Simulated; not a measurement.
# Ru2LaSi2, a composed functional: a self-consistent calculation at fixed positions

Program: an electronic-structure code (development build), plane waves with its own PAW datasets. The cell is a known structure type with other elements put in, at an estimated volume. It was generated, and needn't be a real material.

## Input

Lengths are in Å, energies in eV and positions fractional. Keys for the starting density, mixing and convergence are left out.

```yaml
crystal:
  lattice:
    - [0.0, 4.236415, 0.0]
    - [4.236415, 0.0, 0.0]
    - [2.118207, 2.118207, -4.878911]
  atoms:
    - { symbol: Ru, position: [0.75, 0.25, 0.5], spin: 2.0 }
    - { symbol: Ru, position: [0.25, 0.75, 0.5], spin: 2.0 }
    - { symbol: La, position: [0.0, 0.0, 0.0] }
    - { symbol: Si, position: [0.371, 0.371, 0.258] }
    - { symbol: Si, position: [0.629, 0.629, 0.742] }
kpoints:
  mp_grid: { grid: [3, 3, 2], shift: [0, 0, 0] }
magnetization:
  spin_polarized: true
scf:
  occupations: { method: gaussian, width: 0.1741 }
hamiltonian:
  pseudopotentials: { kind: paw }
  xc:
    exchange: pbe
    correlation: pbe
    exx: [{ coeff: 0.221, omega: 0.586 }, { coeff: 0.072 }]
basis:
  ecutwfc: 420
```

## Result

The hybrid ran on the mesh above. Its free energy and density were then corrected to a 5×5×4 mesh, by adding the change that a PBE run showed between the two meshes.

- Free energy: -19291.1438 eV per cell, -3858.2288 eV per atom (its zero depends on the PAW datasets)
- Valence electrons: 51
- k-points at the start of the run: 8
- Spin: collinear, with every site's spin moment under 0.01 μB

Electrons near each atom are the smooth valence density's integral over a sphere (radii in Å: Ru 1.40, La 1.40, Si 1.40). The spheres may overlap, only waves up to 11 Å⁻¹ are summed, and the values aren't ionic charges.

| Atom | Electrons |
|---|---|
| Ru 1 | 15.40 |
| Ru 2 | 15.40 |
| La 3 | 8.23 |
| Si 4 | 3.83 |
| Si 5 | 3.83 |

Long-wave Fourier components of the smooth valence density, as its integral over the cell times exp(-iG·r), in electrons:

| h k l | d, Å | Re | Im |
|---|---|---|---|
| 0 0 1 | 4.879 | -19.4 | 0.00 |
| 0 1 1 | 3.886 | 3.18 | 0.00 |
| 0 1 0 | 3.886 | 3.18 | 0.00 |
| 1 0 0 | 3.886 | 3.18 | 0.00 |
| 1 0 1 | 3.886 | 3.18 | 0.00 |
| 1 1 1 | 2.996 | -13.3 | 0.00 |
| 1 -1 0 | 2.996 | -13.2 | 0.00 |
| 0 1 2 | 2.580 | 3.91 | 0.00 |
| 0 1 -1 | 2.580 | 3.91 | 0.00 |
| 1 0 2 | 2.580 | 3.91 | 0.00 |
| 1 0 -1 | 2.580 | 3.91 | 0.00 |
| 1 1 0 | 2.553 | 19.1 | 0.00 |
| 1 -1 -1 | 2.553 | 19.1 | 0.00 |
| 1 1 2 | 2.553 | 19.1 | 0.00 |

This state isn't known to be the ground state.
